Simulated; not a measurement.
# BaHSiAs, LDA with spin-orbit coupling: a self-consistent calculation at fixed positions

Program: an electronic-structure code (development build), plane waves with its own PAW datasets. The cell is a known structure type with other elements put in, at an estimated volume. It was generated, and needn't be a real material.

## Input

Lengths are in Å, energies in eV and positions fractional. Keys for the starting density, mixing and convergence are left out.

```yaml
crystal:
  lattice:
    - [4.398522, 0.0, 0.0]
    - [-2.199261, 3.809234, 0.0]
    - [0.0, 0.0, 5.389174]
  atoms:
    - { symbol: Ba, position: [0.0, 0.0, 0.0] }
    - { symbol: H, position: [0.6667, 0.3333, 0.8759] }
    - { symbol: Si, position: [0.3333, 0.6667, 0.4555] }
    - { symbol: As, position: [0.6667, 0.3333, 0.5423] }
kpoints:
  mp_grid: { grid: [5, 5, 4], shift: [0.0, 0.0, 0.0] }
magnetization:
  noncollinear: true
  spin_orbit: true
scf:
  occupations: { method: gaussian, width: 0.0463 }
hamiltonian:
  pseudopotentials: { kind: paw_fr }
  xc: lda
basis:
  ecutwfc: 420
```

## Result

- Free energy: -11182.9372 eV per cell, -2795.7343 eV per atom (its zero depends on the PAW datasets)
- Energy extrapolated to zero smearing: -11182.9360 eV per cell
- Valence electrons: 30
- k-points at the start of the run: 33
- Spin: spinor wavefunctions, with every site's spin moment under 0.01 μB

Electrons near each atom are the smooth valence density's integral over a sphere (radii in Å: Ba 1.40, H 0.66, Si 1.40, As 1.40). The spheres may overlap, only waves up to 11 Å⁻¹ are summed, and the values aren't ionic charges.

| Atom | Electrons |
|---|---|
| Ba 1 | 7.36 |
| H 2 | 0.63 |
| Si 3 | 3.11 |
| As 4 | 14.07 |

Long-wave Fourier components of the smooth valence density, as its integral over the cell times exp(-iG·r), in electrons:

| h k l | d, Å | Re | Im |
|---|---|---|---|
| 0 0 1 | 5.389 | -7.69 | 3.26 |
| 0 1 0 | 3.809 | -2.19 | -9.04 |
| 1 0 0 | 3.809 | -2.19 | 9.04 |
| 1 -1 0 | 3.809 | -2.19 | -9.04 |
| 0 1 1 | 3.111 | 11.9 | 5.78 |
| 0 1 -1 | 3.111 | 5.86 | 8.56 |
| 1 0 1 | 3.111 | 5.86 | -8.56 |
| 1 0 -1 | 3.111 | 11.9 | -5.78 |
| 1 -1 1 | 3.111 | 11.9 | 5.78 |
| 1 -1 -1 | 3.111 | 5.86 | 8.56 |
| 0 0 2 | 2.695 | 11.3 | -3.83 |
| 0 1 2 | 2.200 | -4.98 | -4.12 |
| 0 1 -2 | 2.200 | 1.16 | -7.52 |
| 1 0 2 | 2.200 | 1.16 | 7.52 |

This state isn't known to be the ground state.
